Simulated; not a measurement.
# H8Al2Ga2O8Cl6Ba6, PBE: a self-consistent calculation at fixed positions

Program: an electronic-structure code (development build), plane waves with its own PAW datasets. The cell is a stack of two films. It was generated, and needn't be a real material.

## Input

Lengths are in Å, energies in eV and positions fractional. Keys for the starting density, mixing and convergence are left out.

```yaml
crystal:
  lattice:
    - [4.538429, 0.020274, 0.065864]
    - [-0.033801, -7.863553, 0.038932]
    - [0.251279, -0.089087, 17.161324]
  atoms:
    - { symbol: H, position: [0.426596, 0.764626, 0.20553] }
    - { symbol: H, position: [0.446415, 0.274733, 0.203422] }
    - { symbol: Al, position: [0.956174, 0.590619, 0.11725] }
    - { symbol: Al, position: [0.451314, 0.083282, 0.041657] }
    - { symbol: Ga, position: [0.947927, 0.958248, 0.124831] }
    - { symbol: Ga, position: [0.443836, 0.459323, 0.042323] }
    - { symbol: O, position: [0.958103, 0.76681, 0.122659] }
    - { symbol: O, position: [0.434546, 0.254125, 0.037917] }
    - { symbol: O, position: [0.043449, 0.529597, 0.208098] }
    - { symbol: O, position: [0.241758, 0.028956, 0.108584] }
    - { symbol: O, position: [0.654131, 0.522215, 0.100568] }
    - { symbol: O, position: [0.859636, 0.017742, 0.20204] }
    - { symbol: O, position: [0.151693, 0.510097, 0.058322] }
    - { symbol: O, position: [0.754009, 0.009639, 0.060249] }
    - { symbol: Cl, position: [0.439834, 0.384217, 0.440687] }
    - { symbol: Cl, position: [0.441666, 0.383528, 0.679783] }
    - { symbol: Cl, position: [0.442819, 0.381263, 0.922213] }
    - { symbol: Cl, position: [0.944403, 0.085168, 0.319538] }
    - { symbol: Cl, position: [0.925112, 0.077731, 0.558744] }
    - { symbol: Cl, position: [0.944646, 0.078989, 0.801502] }
    - { symbol: Ba, position: [0.445147, 0.948142, 0.440507] }
    - { symbol: Ba, position: [0.421521, 0.941381, 0.678831] }
    - { symbol: Ba, position: [0.444413, 0.948554, 0.916991] }
    - { symbol: Ba, position: [0.947394, 0.523771, 0.318655] }
    - { symbol: Ba, position: [0.9576, 0.52718, 0.562318] }
    - { symbol: Ba, position: [0.941081, 0.529404, 0.800706] }
    - { symbol: H, position: [0.438911, 0.730116, 0.318631] }
    - { symbol: H, position: [0.459737, 0.729391, 0.559531] }
    - { symbol: H, position: [0.421007, 0.740132, 0.804758] }
    - { symbol: H, position: [0.947051, 0.732972, 0.441665] }
    - { symbol: H, position: [0.93834, 0.731788, 0.677128] }
    - { symbol: H, position: [0.933696, 0.738199, 0.917868] }
kpoints:
  mp_grid: { grid: [4, 3, 1], shift: [0.5, 0.0, 0.0] }
magnetization:
  spin_polarized: false
scf:
  occupations: { method: fermi_dirac }
  lower_state_search: "off"
hamiltonian:
  pseudopotentials: { kind: paw }
  xc: pbe
basis:
  ecutwfc: 420
```

## Result

- Free energy: -55467.0212 eV per cell, -1733.3444 eV per atom (its zero depends on the PAW datasets)
- Energy extrapolated to zero smearing: -55466.8418 eV per cell
- Valence electrons: 190
- k-points at the start of the run: 6
- Spin: not polarised

Electrons near each atom are the smooth valence density's integral over a sphere (radii in Å: H 0.66, Al 1.40, Ga 1.40, O 0.95, Cl 1.28, Ba 1.40). The spheres may overlap, only waves up to 11 Å⁻¹ are summed, and the values aren't ionic charges.

| Atom | Electrons |
|---|---|
| H 1 | 0.35 |
| H 2 | 0.38 |
| Al 3 | 9.05 |
| Al 4 | 8.19 |
| Ga 5 | 19.19 |
| Ga 6 | 17.25 |
| O 7 | 6.24 |
| O 8 | 6.19 |
| O 9 | 5.84 |
| O 10 | 6.21 |
| O 11 | 6.17 |
| O 12 | 5.82 |
| O 13 | 6.36 |
| O 14 | 6.19 |
| Cl 15 | 6.22 |
| Cl 16 | 6.22 |
| Cl 17 | 6.36 |
| Cl 18 | 6.08 |
| Cl 19 | 6.22 |
| Cl 20 | 6.22 |
| Ba 21 | 7.31 |
| Ba 22 | 7.33 |
| Ba 23 | 7.41 |
| Ba 24 | 7.78 |
| Ba 25 | 7.33 |
| Ba 26 | 7.32 |
| H 27 | 0.54 |
| H 28 | 0.63 |
| H 29 | 0.63 |
| H 30 | 0.62 |
| H 31 | 0.64 |
| H 32 | 0.61 |

Long-wave Fourier components of the smooth valence density, as its integral over the cell times exp(-iG·r), in electrons:

| h k l | d, Å | Re | Im |
|---|---|---|---|
| 0 0 1 | 17.155 | 34.3 | -20.6 |
| 0 0 2 | 8.578 | 16.9 | -34.6 |
| 0 1 0 | 7.863 | 0.97 | -3.34 |
| 0 1 1 | 7.176 | 3.69 | -4.53 |
| 0 1 -1 | 7.120 | -5.82 | 1.19 |
| 0 1 2 | 5.826 | 0.52 | -13.6 |
| 0 1 -2 | 5.767 | -12.2 | -3.64 |
| 0 0 3 | 5.718 | -4.47 | -32.5 |
| 0 1 3 | 4.648 | -14.3 | -14.8 |
| 0 1 -3 | 4.602 | -14.8 | -11.9 |
| 1 0 0 | 4.537 | 8.80 | 0.36 |
| 1 0 1 | 4.418 | 0.03 | -22.3 |
| 1 0 -1 | 4.355 | -12.3 | 16.5 |
| 0 0 4 | 4.289 | -16.4 | -21.2 |

This state isn't known to be the ground state.
